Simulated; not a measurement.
# Cs4O8Li2V2, a composed functional: a self-consistent calculation at fixed positions

Program: an electronic-structure code (development build), plane waves with its own PAW datasets. The cell matches entry 1536671 of the Crystallography Open Database, at 1.019 times its volume per atom.

## Input

Lengths are in Å, energies in eV and positions fractional. Keys for the starting density, mixing and convergence are left out.

```yaml
crystal:
  lattice:
    - [3.07159474, 6.15123952, 0.0]
    - [3.07159474, -6.15123952, 0.0]
    - [0.0, 0.0, -8.20601313]
  atoms:
    - { symbol: Cs, position: [0.3936, 0.6064, 0.0489] }
    - { symbol: Cs, position: [0.6064, 0.3936, 0.5489] }
    - { symbol: O, position: [0.3626, 0.6374, 0.4132] }
    - { symbol: O, position: [0.6374, 0.3626, 0.9132] }
    - { symbol: O, position: [0.1024, 0.4254, 0.7118] }
    - { symbol: O, position: [0.8976, 0.5746, 0.2118] }
    - { symbol: O, position: [0.5746, 0.8976, 0.7118] }
    - { symbol: O, position: [0.4254, 0.1024, 0.2118] }
    - { symbol: Li, position: [0.8011, 0.1989, 0.8191] }
    - { symbol: Li, position: [0.1989, 0.8011, 0.3191] }
    - { symbol: Cs, position: [0.9317, 0.0683, 0.4074] }
    - { symbol: Cs, position: [0.0683, 0.9317, 0.9074] }
    - { symbol: O, position: [0.1617, 0.8383, 0.5609] }
    - { symbol: O, position: [0.8383, 0.1617, 0.0609] }
    - { symbol: V, position: [0.302, 0.698, 0.6059] }
    - { symbol: V, position: [0.698, 0.302, 0.1059] }
kpoints:
  mp_grid: { grid: [4, 4, 3], shift: [0.5, 0.5, 0.5] }
magnetization:
  spin_polarized: false
scf:
  occupations: { method: cold, width: 0.0752 }
hamiltonian:
  pseudopotentials: { kind: paw }
  xc: { exchange: rpw86, correlation: pbe }
basis:
  ecutwfc: 420
```

## Result

- Free energy: -33786.5891 eV per cell, -2111.6618 eV per atom (its zero depends on the PAW datasets)
- Energy extrapolated to zero smearing: -33786.5891 eV per cell
- Valence electrons: 116
- k-points at the start of the run: 12
- Spin: not polarised

Electrons near each atom are the smooth valence density's integral over a sphere (radii in Å: Cs 1.40, O 0.95, Li 1.40, V 1.40). The spheres may overlap, only waves up to 11 Å⁻¹ are summed, and the values aren't ionic charges.

| Atom | Electrons |
|---|---|
| Cs 1 | 6.68 |
| Cs 2 | 6.68 |
| O 3 | 5.66 |
| O 4 | 5.66 |
| O 5 | 5.67 |
| O 6 | 5.67 |
| O 7 | 5.67 |
| O 8 | 5.67 |
| Li 9 | 3.57 |
| Li 10 | 3.57 |
| Cs 11 | 6.68 |
| Cs 12 | 6.68 |
| O 13 | 5.66 |
| O 14 | 5.66 |
| V 15 | 14.33 |
| V 16 | 14.33 |

Long-wave Fourier components of the smooth valence density, as its integral over the cell times exp(-iG·r), in electrons:

| h k l | d, Å | Re | Im |
|---|---|---|---|
| 1 -1 0 | 6.151 | -27.2 | 0.00 |
| 0 1 0 | 5.496 | -6.37 | 0.00 |
| 1 0 0 | 5.496 | -6.37 | 0.00 |
| 1 -1 1 | 4.922 | -12.2 | -10.3 |
| 1 -1 -1 | 4.922 | 12.2 | -10.3 |
| 0 1 1 | 4.566 | -9.18 | -23.1 |
| 0 1 -1 | 4.566 | 9.18 | -23.1 |
| 1 0 1 | 4.566 | 9.18 | 23.1 |
| 1 0 -1 | 4.566 | -9.18 | 23.1 |
| 0 0 2 | 4.103 | 7.24 | -20.0 |
| 1 -1 2 | 3.413 | 6.00 | 20.5 |
| 1 -1 -2 | 3.413 | 6.00 | -20.5 |
| 1 -2 0 | 3.411 | 17.0 | 0.00 |
| 2 -1 0 | 3.411 | 17.0 | 0.00 |

This state isn't known to be the ground state.
